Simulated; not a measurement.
# Si2Co2Dy, r2SCAN +U: a self-consistent calculation at fixed positions

Program: an electronic-structure code (development build), plane waves with its own PAW datasets. The cell is a known structure type with other elements put in, at an estimated volume. It was generated, and needn't be a real material.

## Input

Lengths are in Å, energies in eV and positions fractional. Keys for the starting density, mixing and convergence are left out.

```yaml
crystal:
  lattice:
    - [0.0, 3.882469, 0.0]
    - [3.882469, 0.0, 0.0]
    - [1.941234, 1.941234, -5.126095]
  atoms:
    - { symbol: Si, position: [0.38, 0.38, 0.24] }
    - { symbol: Si, position: [0.62, 0.62, 0.76] }
    - { symbol: Co, position: [0.75, 0.25, 0.5] }
    - { symbol: Co, position: [0.25, 0.75, 0.5] }
    - { symbol: Dy, position: [0.0, 0.0, 0.0] }
kpoints:
  mp_grid: { grid: [5, 5, 4], shift: [0.5, 0.5, 0.0] }
magnetization:
  spin_polarized: false
scf:
  occupations: { method: fermi_dirac, width: 0.1217 }
hamiltonian:
  pseudopotentials: { kind: paw }
  xc: r2scan
  hubbard:
    projectors: all-electron-ortho-atomic
    sites:
      - { species: Co, l: d, u: 4.73, j: 0.88 }
      - { species: Dy, l: f, u: 3.97, j: 0.78 }
basis:
  ecutwfc: 500
```

## Result

- Free energy: -22151.1501 eV per cell, -4430.2300 eV per atom (its zero depends on the PAW datasets)
- Energy extrapolated to zero smearing: -22150.9599 eV per cell
- Valence electrons: 62
- k-points at the start of the run: 51 (the crystal's symmetry wasn't imposed)
- Spin: not polarised

Electrons near each atom are the smooth valence density's integral over a sphere (radii in Å: Si 1.40, Co 1.39, Dy 1.40). The spheres may overlap, only waves up to 11 Å⁻¹ are summed, and the values aren't ionic charges.

| Atom | Electrons |
|---|---|
| Si 1 | 3.67 |
| Si 2 | 3.67 |
| Co 3 | 16.97 |
| Co 4 | 16.97 |
| Dy 5 | 17.81 |

Eigenvalues of the Hubbard occupation matrices (for one spin):

- Co 3 3d: 0.62 0.77 0.85 0.86 0.92
- Co 4 3d: 0.62 0.77 0.85 0.86 0.92
- Dy 5 4f: 0.16 0.19 0.26 1.00 1.00 1.00 1.00

Long-wave Fourier components of the smooth valence density, as its integral over the cell times exp(-iG·r), in electrons:

| h k l | d, Å | Re | Im |
|---|---|---|---|
| 0 0 1 | 5.126 | -13.7 | 0.00 |
| 0 1 0 | 3.631 | 11.7 | 0.00 |
| 1 0 0 | 3.631 | 11.7 | 0.00 |
| 0 1 1 | 3.631 | 11.7 | 0.00 |
| 1 0 1 | 3.631 | 11.7 | 0.00 |
| 1 -1 0 | 2.745 | -10.9 | 0.00 |
| 1 1 1 | 2.745 | -10.9 | 0.00 |
| 0 1 -1 | 2.565 | 11.8 | 0.00 |
| 1 0 -1 | 2.565 | 11.8 | 0.00 |
| 0 1 2 | 2.565 | 11.8 | 0.00 |
| 1 0 2 | 2.565 | 11.8 | 0.00 |
| 0 0 2 | 2.563 | 32.8 | 0.00 |
| 1 1 0 | 2.420 | 32.8 | 0.00 |
| 1 -1 1 | 2.420 | 32.8 | 0.00 |

This state isn't known to be the ground state.
